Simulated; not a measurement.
# Pt4Ga2Sr4, PBEsol: a self-consistent calculation at fixed positions

Program: an electronic-structure code (development build), plane waves with its own PAW datasets. The cell is a known structure type with other elements put in, then strained and with its atoms displaced. It was generated, and needn't be a real material.

## Input

Lengths are in Å, energies in eV and positions fractional. Keys for the starting density, mixing and convergence are left out.

```yaml
crystal:
  lattice:
    - [4.849079, 2.845601, 0.030121]
    - [4.863755, -2.870758, 0.018226]
    - [1.751411, -0.020689, -7.558873]
  atoms:
    - { symbol: Pt, position: [0.284781, 0.98255, 0.991202] }
    - { symbol: Pt, position: [0.984129, 0.740605, 0.475109] }
    - { symbol: Pt, position: [0.736571, 0.994509, 0.00379] }
    - { symbol: Pt, position: [0.99635, 0.262219, 0.489619] }
    - { symbol: Ga, position: [0.128193, 0.869882, 0.7521] }
    - { symbol: Ga, position: [0.881506, 0.125023, 0.250162] }
    - { symbol: Sr, position: [0.501992, 0.218717, 0.64705] }
    - { symbol: Sr, position: [0.765757, 0.520306, 0.858409] }
    - { symbol: Sr, position: [0.502714, 0.79501, 0.341435] }
    - { symbol: Sr, position: [0.209536, 0.485004, 0.149078] }
kpoints:
  mp_grid: { grid: [4, 4, 3], shift: [0.5, 0.0, 0.0] }
magnetization:
  spin_polarized: false
scf:
  occupations: { method: fermi_dirac }
  lower_state_search: "off"
hamiltonian:
  pseudopotentials: { kind: paw }
  xc: pbesol
basis:
  ecutwfc: 420
```

## Result

- Free energy: -70998.1231 eV per cell, -7099.8123 eV per atom (its zero depends on the PAW datasets)
- Energy extrapolated to zero smearing: -70998.0700 eV per cell
- Valence electrons: 138
- k-points at the start of the run: 24
- Spin: not polarised

Electrons near each atom are the smooth valence density's integral over a sphere (radii in Å: Pt 1.40, Ga 1.40, Sr 1.40). The spheres may overlap, only waves up to 11 Å⁻¹ are summed, and the values aren't ionic charges.

| Atom | Electrons |
|---|---|
| Pt 1 | 17.16 |
| Pt 2 | 17.13 |
| Pt 3 | 17.16 |
| Pt 4 | 17.14 |
| Ga 5 | 12.22 |
| Ga 6 | 12.43 |
| Sr 7 | 8.18 |
| Sr 8 | 8.19 |
| Sr 9 | 8.24 |
| Sr 10 | 8.24 |

Long-wave Fourier components of the smooth valence density, as its integral over the cell times exp(-iG·r), in electrons:

| h k l | d, Å | Re | Im |
|---|---|---|---|
| 0 0 1 | 7.567 | 1.01 | -3.76 |
| 0 1 0 | 4.903 | 32.3 | 2.53 |
| 1 0 0 | 4.885 | 29.2 | 2.03 |
| 1 1 0 | 4.737 | 8.26 | -0.55 |
| 1 1 1 | 4.485 | 0.72 | 1.19 |
| 0 1 1 | 4.356 | 15.4 | 2.97 |
| 1 0 1 | 4.328 | -16.9 | -5.54 |
| 1 0 -1 | 3.913 | -28.4 | 2.81 |
| 0 1 -1 | 3.910 | 24.5 | 2.62 |
| 0 0 2 | 3.784 | 23.8 | 6.68 |
| 1 1 -1 | 3.667 | -1.71 | -1.95 |
| 1 1 2 | 3.337 | -3.65 | -0.46 |
| 0 1 2 | 3.183 | -2.63 | 1.20 |
| 1 0 2 | 3.165 | 0.28 | 6.90 |

This state isn't known to be the ground state.
